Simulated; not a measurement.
# HSnGaCa, r2SCAN: a self-consistent calculation at fixed positions

Program: an electronic-structure code (development build), plane waves with its own PAW datasets. The cell is strained, with displaced atoms. It was generated, and needn't be a real material.

## Input

Lengths are in Å, energies in eV and positions fractional. Keys for the starting density, mixing and convergence are left out.

```yaml
crystal:
  lattice:
    - [2.033948, 3.665566, -0.014719]
    - [-2.210712, 3.767621, -0.040537]
    - [0.029248, -0.036141, 4.913516]
  atoms:
    - { symbol: H, position: [0.637566, 0.705069, 0.958703] }
    - { symbol: Sn, position: [0.335225, 0.317242, 0.449553] }
    - { symbol: Ga, position: [0.691199, 0.653172, 0.620734] }
    - { symbol: Ca, position: [0.978374, 0.029075, 0.999166] }
kpoints:
  mp_grid: { grid: [5, 5, 4], shift: [0.5, 0.5, 0.0] }
magnetization:
  spin_polarized: false
scf:
  occupations: { method: fermi_dirac }
  lower_state_search: "off"
hamiltonian:
  pseudopotentials: { kind: paw }
  xc: r2scan
basis:
  ecutwfc: 500
```

## Result

- Free energy: -11668.2240 eV per cell, -2917.0560 eV per atom (its zero depends on the PAW datasets)
- Energy extrapolated to zero smearing: -11668.2236 eV per cell
- Valence electrons: 38
- k-points at the start of the run: 51
- Spin: not polarised

Electrons near each atom are the smooth valence density's integral over a sphere (radii in Å: H 0.66, Sn 1.40, Ga 1.40, Ca 1.40). The spheres may overlap, only waves up to 11 Å⁻¹ are summed, and the values aren't ionic charges.

| Atom | Electrons |
|---|---|
| H 1 | 0.68 |
| Sn 2 | 12.50 |
| Ga 3 | 12.38 |
| Ca 4 | 8.40 |

Long-wave Fourier components of the smooth valence density, as its integral over the cell times exp(-iG·r), in electrons:

| h k l | d, Å | Re | Im |
|---|---|---|---|
| 0 0 1 | 4.913 | -10.3 | 4.43 |
| 0 1 0 | 3.761 | -3.61 | -1.00 |
| 1 1 0 | 3.713 | -5.19 | -1.43 |
| 1 0 0 | 3.609 | -2.69 | 2.60 |
| 0 1 -1 | 3.012 | 20.0 | 3.85 |
| 1 1 -1 | 2.983 | 5.84 | 0.38 |
| 0 1 1 | 2.961 | 4.51 | -1.26 |
| 1 1 1 | 2.942 | 20.5 | -3.69 |
| 1 0 1 | 2.913 | 3.09 | 0.67 |
| 1 0 -1 | 2.905 | 19.1 | 2.67 |
| 0 0 2 | 2.456 | 11.0 | -3.79 |
| 1 2 0 | 2.184 | 17.6 | 0.14 |
| 1 -1 0 | 2.120 | 16.7 | -0.91 |
| 2 1 0 | 2.095 | 16.7 | -0.76 |

This state isn't known to be the ground state.
